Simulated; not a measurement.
# Sc2Ge2Au2, PBE: a self-consistent calculation at fixed positions

Program: an electronic-structure code (development build), plane waves with its own PAW datasets. The cell is strained, with displaced atoms. It was generated, and needn't be a real material.

## Input

Lengths are in Å, energies in eV and positions fractional. Keys for the starting density, mixing and convergence are left out.

```yaml
crystal:
  lattice:
    - [2.06234, 3.601725, 0.120495]
    - [-2.039074, 3.588292, 0.004628]
    - [0.184115, 0.11479, 6.865974]
  atoms:
    - { symbol: Sc, position: [0.002252, 0.976388, 0.011963] }
    - { symbol: Sc, position: [0.962087, 0.006459, 0.515843] }
    - { symbol: Ge, position: [0.332314, 0.340833, 0.311516] }
    - { symbol: Ge, position: [0.649508, 0.668457, 0.827782] }
    - { symbol: Au, position: [0.352857, 0.360215, 0.718685] }
    - { symbol: Au, position: [0.643768, 0.645935, 0.186093] }
kpoints:
  mp_grid: { grid: [5, 5, 3], shift: [0.5, 0.5, 0.5] }
magnetization:
  spin_polarized: false
scf:
  occupations: { method: fermi_dirac }
  lower_state_search: "off"
hamiltonian:
  pseudopotentials: { kind: paw }
  xc: pbe
basis:
  ecutwfc: 420
```

## Result

- Free energy: -39162.8768 eV per cell, -6527.1461 eV per atom (its zero depends on the PAW datasets)
- Energy extrapolated to zero smearing: -39162.8580 eV per cell
- Valence electrons: 88
- k-points at the start of the run: 38
- Spin: not polarised

Electrons near each atom are the smooth valence density's integral over a sphere (radii in Å: Sc 1.40, Ge 1.40, Au 1.40). The spheres may overlap, only waves up to 11 Å⁻¹ are summed, and the values aren't ionic charges.

| Atom | Electrons |
|---|---|
| Sc 1 | 9.88 |
| Sc 2 | 9.73 |
| Ge 3 | 13.37 |
| Ge 4 | 13.59 |
| Au 5 | 18.27 |
| Au 6 | 18.32 |

Long-wave Fourier components of the smooth valence density, as the integral over the cell of the density times exp(-iG·r), in electrons:

| h k l | d, Å | Re | Im |
|---|---|---|---|
| 0 0 1 | 6.855 | 4.57 | 0.71 |
| 1 1 0 | 3.593 | -1.38 | 2.23 |
| 1 0 0 | 3.567 | -13.6 | 0.76 |
| 0 1 0 | 3.551 | -13.2 | 1.42 |
| 0 0 2 | 3.428 | -20.4 | -0.87 |
| 1 0 1 | 3.251 | 1.03 | 10.5 |
| 1 1 1 | 3.228 | -7.38 | -14.4 |
| 0 1 -1 | 3.194 | -4.52 | 14.2 |
| 1 1 -1 | 3.139 | 5.66 | -15.8 |
| 0 1 1 | 3.114 | 1.04 | 14.0 |
| 1 0 -1 | 3.084 | -5.07 | 11.6 |
| 1 0 2 | 2.555 | 28.6 | 2.08 |
| 1 1 2 | 2.523 | 17.4 | -6.68 |
| 0 1 -2 | 2.505 | 24.4 | 5.14 |

This state isn't known to be the ground state.
